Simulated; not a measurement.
# NaBiCs2Cl6, PBE: a self-consistent calculation at fixed positions

Program: an electronic-structure code (development build), plane waves with its own PAW datasets. The cell is a slab in vacuum. It was generated, and needn't be a real material.

## Input

Lengths are in Å, energies in eV and positions fractional. Keys for the starting density, mixing and convergence are left out.

```yaml
crystal:
  lattice:
    - [7.92372, 0.0, 0.0]
    - [3.987991, 6.660391, 0.0]
    - [0.0, 0.0, 14.33022]
  atoms:
    - { symbol: Na, position: [0.951209, 0.937811, 0.042443] }
    - { symbol: Bi, position: [0.283266, 0.318222, 0.275502] }
    - { symbol: Cs, position: [0.92357, 0.992746, 0.37593] }
    - { symbol: Cs, position: [0.644104, 0.63278, 0.162119] }
    - { symbol: Cl, position: [0.909897, 0.518976, 0.382974] }
    - { symbol: Cl, position: [0.454025, 0.996446, 0.388481] }
    - { symbol: Cl, position: [0.633367, 0.112738, 0.181824] }
    - { symbol: Cl, position: [0.11586, 0.63853, 0.166533] }
    - { symbol: Cl, position: [0.15188, 0.081715, 0.158755] }
    - { symbol: Cl, position: [0.477192, 0.478586, 0.384672] }
kpoints:
  mp_grid: { grid: [3, 3, 1], shift: [0.5, 0.5, 0.0] }
magnetization:
  spin_polarized: false
scf:
  occupations: { method: fermi_dirac }
  lower_state_search: "off"
hamiltonian:
  pseudopotentials: { kind: paw }
  xc: pbe
basis:
  ecutwfc: 420
```

## Result

- Free energy: -31715.5757 eV per cell, -3171.5576 eV per atom (its zero depends on the PAW datasets)
- Energy extrapolated to zero smearing: -31715.5757 eV per cell
- Valence electrons: 84
- k-points at the start of the run: 5
- Spin: not polarised

Electrons near each atom are the smooth valence density's integral over a sphere (radii in Å: Na 1.40, Bi 1.40, Cs 1.40, Cl 1.28). The spheres may overlap, only waves up to 11 Å⁻¹ are summed, and the values aren't ionic charges.

| Atom | Electrons |
|---|---|
| Na 1 | 8.14 |
| Bi 2 | 12.49 |
| Cs 3 | 6.67 |
| Cs 4 | 6.67 |
| Cl 5 | 6.13 |
| Cl 6 | 6.16 |
| Cl 7 | 6.20 |
| Cl 8 | 6.23 |
| Cl 9 | 6.17 |
| Cl 10 | 6.12 |

Long-wave Fourier components of the smooth valence density, as the integral over the cell of the density times exp(-iG·r), in electrons:

| h k l | d, Å | Re | Im |
|---|---|---|---|
| 0 0 1 | 14.330 | -1.26 | -61.3 |
| 0 0 2 | 7.165 | -15.8 | 3.20 |
| 1 1 0 | 6.822 | -4.24 | 12.7 |
| 1 0 0 | 6.798 | 4.07 | -5.42 |
| 0 1 0 | 6.660 | 4.40 | -5.41 |
| 1 1 1 | 6.159 | 16.5 | 10.4 |
| 1 1 -1 | 6.159 | -1.90 | -5.58 |
| 1 0 1 | 6.142 | 1.43 | 2.24 |
| 1 0 -1 | 6.142 | 16.8 | 0.50 |
| 0 1 1 | 6.040 | 0.34 | 6.94 |
| 0 1 -1 | 6.040 | 16.0 | 4.99 |
| 1 1 2 | 4.941 | 12.0 | -9.51 |
| 1 1 -2 | 4.941 | 13.9 | 1.52 |
| 1 0 2 | 4.932 | 9.09 | 5.06 |

This state isn't known to be the ground state.
